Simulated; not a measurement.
# Ce4Os8, a composed functional: a self-consistent calculation at fixed positions

Program: an electronic-structure code (development build), plane waves with its own PAW datasets. The cell is a slab in vacuum. It was generated, and needn't be a real material.

## Input

Lengths are in Å, energies in eV and positions fractional. Keys for the starting density, mixing and convergence are left out.

```yaml
crystal:
  lattice:
    - [5.399562, 0.0, 0.0]
    - [2.642329, 4.709489, 0.0]
    - [0.0, 0.0, 24.07425059]
  atoms:
    - { symbol: Ce, position: [0.082213, 0.05248, 0.35307433] }
    - { symbol: Ce, position: [0.407244, 0.378653, 0.53661238] }
    - { symbol: Ce, position: [0.415694, 0.432221, 0.39832552] }
    - { symbol: Ce, position: [0.758703, 0.724154, 0.58431909] }
    - { symbol: Os, position: [0.887721, 0.917196, 0.46880479] }
    - { symbol: Os, position: [0.267394, 0.233439, 0.63810925] }
    - { symbol: Os, position: [0.364032, 0.946006, 0.46800869] }
    - { symbol: Os, position: [0.768766, 0.221823, 0.64692567] }
    - { symbol: Os, position: [0.73375, 0.727787, 0.37168648] }
    - { symbol: Os, position: [0.038439, 0.063889, 0.5535651] }
    - { symbol: Os, position: [0.888032, 0.39323, 0.46395636] }
    - { symbol: Os, position: [0.247558, 0.729571, 0.64648148] }
kpoints:
  mp_grid: { grid: [4, 4, 1], shift: [0.0, 0.0, 0.0] }
magnetization:
  spin_polarized: false
scf:
  occupations: { method: fermi_dirac }
  lower_state_search: "off"
hamiltonian:
  pseudopotentials: { kind: paw }
  xc: { exchange: pbe, correlation: lda }
efield:
  axis: 3
  dipole_correction: true
basis:
  ecutwfc: 420
```

## Result

- Free energy: -118346.3093 eV per cell, -9862.1924 eV per atom (its zero depends on the PAW datasets)
- Energy extrapolated to zero smearing: -118345.9013 eV per cell
- Valence electrons: 176
- k-points at the start of the run: 10
- Spin: not polarised

Electrons near each atom are the smooth valence density's integral over a sphere (radii in Å: Ce 1.40, Os 1.40). The spheres may overlap, only waves up to 11 Å⁻¹ are summed, and the values aren't ionic charges.

| Atom | Electrons |
|---|---|
| Ce 1 | 9.45 |
| Ce 2 | 9.61 |
| Ce 3 | 9.54 |
| Ce 4 | 9.52 |
| Os 5 | 15.08 |
| Os 6 | 14.90 |
| Os 7 | 15.04 |
| Os 8 | 14.82 |
| Os 9 | 14.73 |
| Os 10 | 15.18 |
| Os 11 | 15.06 |
| Os 12 | 14.78 |

Long-wave Fourier components of the smooth valence density, as the integral over the cell of the density times exp(-iG·r), in electrons:

| h k l | d, Å | Re | Im |
|---|---|---|---|
| 0 0 1 | 24.074 | -140 | 13.6 |
| 0 0 2 | 12.037 | 58.6 | -13.6 |
| 0 0 3 | 8.025 | 12.6 | -1.36 |
| 0 0 4 | 6.019 | -34.2 | 19.7 |
| 0 0 5 | 4.815 | 10.4 | -27.7 |
| 0 1 0 | 4.710 | 17.8 | -5.54 |
| 1 0 0 | 4.709 | 15.9 | -0.42 |
| 1 1 0 | 4.660 | 10.8 | -12.7 |
| 0 1 1 | 4.622 | -1.85 | 4.87 |
| 0 1 -1 | 4.622 | -29.3 | 3.25 |
| 1 0 1 | 4.621 | -1.18 | -1.10 |
| 1 0 -1 | 4.621 | -26.6 | -1.68 |
| 1 1 1 | 4.575 | -13.5 | 23.7 |
| 1 1 -1 | 4.575 | -0.20 | -1.59 |

This state isn't known to be the ground state. Spin polarisation was switched off, and a magnetic state may lie much lower.
